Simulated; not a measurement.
# Pt4In4Sr4, PBE: a self-consistent calculation at fixed positions

Program: an electronic-structure code (development build), plane waves with its own PAW datasets. The cell is a known structure type with other elements put in, then strained and with its atoms displaced. It was generated, and needn't be a real material.

## Input

Lengths are in Å, energies in eV and positions fractional. Keys for the starting density, mixing and convergence are left out.

```yaml
crystal:
  lattice:
    - [7.747065, 0.08779, -0.155783]
    - [0.054081, 4.629367, 0.038179]
    - [-0.163016, 0.064854, 8.162884]
  atoms:
    - { symbol: Pt, position: [0.299929, 0.257828, 0.396148] }
    - { symbol: Pt, position: [0.196898, 0.741166, 0.879964] }
    - { symbol: Pt, position: [0.814607, 0.244749, 0.118907] }
    - { symbol: Pt, position: [0.699886, 0.740224, 0.611974] }
    - { symbol: In, position: [0.16071, 0.242716, 0.07554] }
    - { symbol: In, position: [0.336794, 0.761155, 0.584727] }
    - { symbol: In, position: [0.661141, 0.266669, 0.435882] }
    - { symbol: In, position: [0.8388, 0.765089, 0.922164] }
    - { symbol: Sr, position: [0.022235, 0.242029, 0.677979] }
    - { symbol: Sr, position: [0.481245, 0.750989, 0.184947] }
    - { symbol: Sr, position: [0.511757, 0.244404, 0.824584] }
    - { symbol: Sr, position: [0.980504, 0.76712, 0.318703] }
kpoints:
  mp_grid: { grid: [3, 4, 3], shift: [0.0, 0.5, 0.0] }
magnetization:
  spin_polarized: false
scf:
  occupations: { method: fermi_dirac }
  lower_state_search: "off"
hamiltonian:
  pseudopotentials: { kind: paw }
  xc: pbe
basis:
  ecutwfc: 420
```

## Result

- Free energy: -86669.1109 eV per cell, -7222.4259 eV per atom (its zero depends on the PAW datasets)
- Energy extrapolated to zero smearing: -86668.9849 eV per cell
- Valence electrons: 164
- k-points at the start of the run: 18
- Spin: not polarised

Electrons near each atom are the smooth valence density's integral over a sphere (radii in Å: Pt 1.40, In 1.40, Sr 1.40). The spheres may overlap, only waves up to 11 Å⁻¹ are summed, and the values aren't ionic charges.

| Atom | Electrons |
|---|---|
| Pt 1 | 16.97 |
| Pt 2 | 16.99 |
| Pt 3 | 16.97 |
| Pt 4 | 16.99 |
| In 5 | 11.58 |
| In 6 | 11.61 |
| In 7 | 11.59 |
| In 8 | 11.56 |
| Sr 9 | 8.10 |
| Sr 10 | 8.07 |
| Sr 11 | 8.08 |
| Sr 12 | 8.10 |

Long-wave Fourier components of the smooth valence density, as its integral over the cell times exp(-iG·r), in electrons:

| h k l | d, Å | Re | Im |
|---|---|---|---|
| 0 0 1 | 8.157 | -1.77 | 1.98 |
| 1 0 0 | 7.741 | 1.84 | -1.03 |
| 1 0 -1 | 5.732 | 21.8 | 1.07 |
| 1 0 1 | 5.505 | 24.6 | -1.65 |
| 0 1 0 | 4.628 | 0.50 | -0.07 |
| 0 0 2 | 4.079 | 13.5 | -1.25 |
| 0 1 1 | 4.055 | -28.1 | 0.39 |
| 1 1 0 | 4.014 | 1.08 | -0.86 |
| 0 1 -1 | 3.996 | 32.3 | 0.78 |
| 1 -1 0 | 3.932 | 2.82 | 0.88 |
| 2 0 0 | 3.870 | -34.1 | 1.59 |
| 1 0 -2 | 3.670 | -22.4 | 1.22 |
| 1 1 -1 | 3.611 | 11.6 | 2.21 |
| 1 1 1 | 3.593 | 8.88 | 0.97 |

This state isn't known to be the ground state.
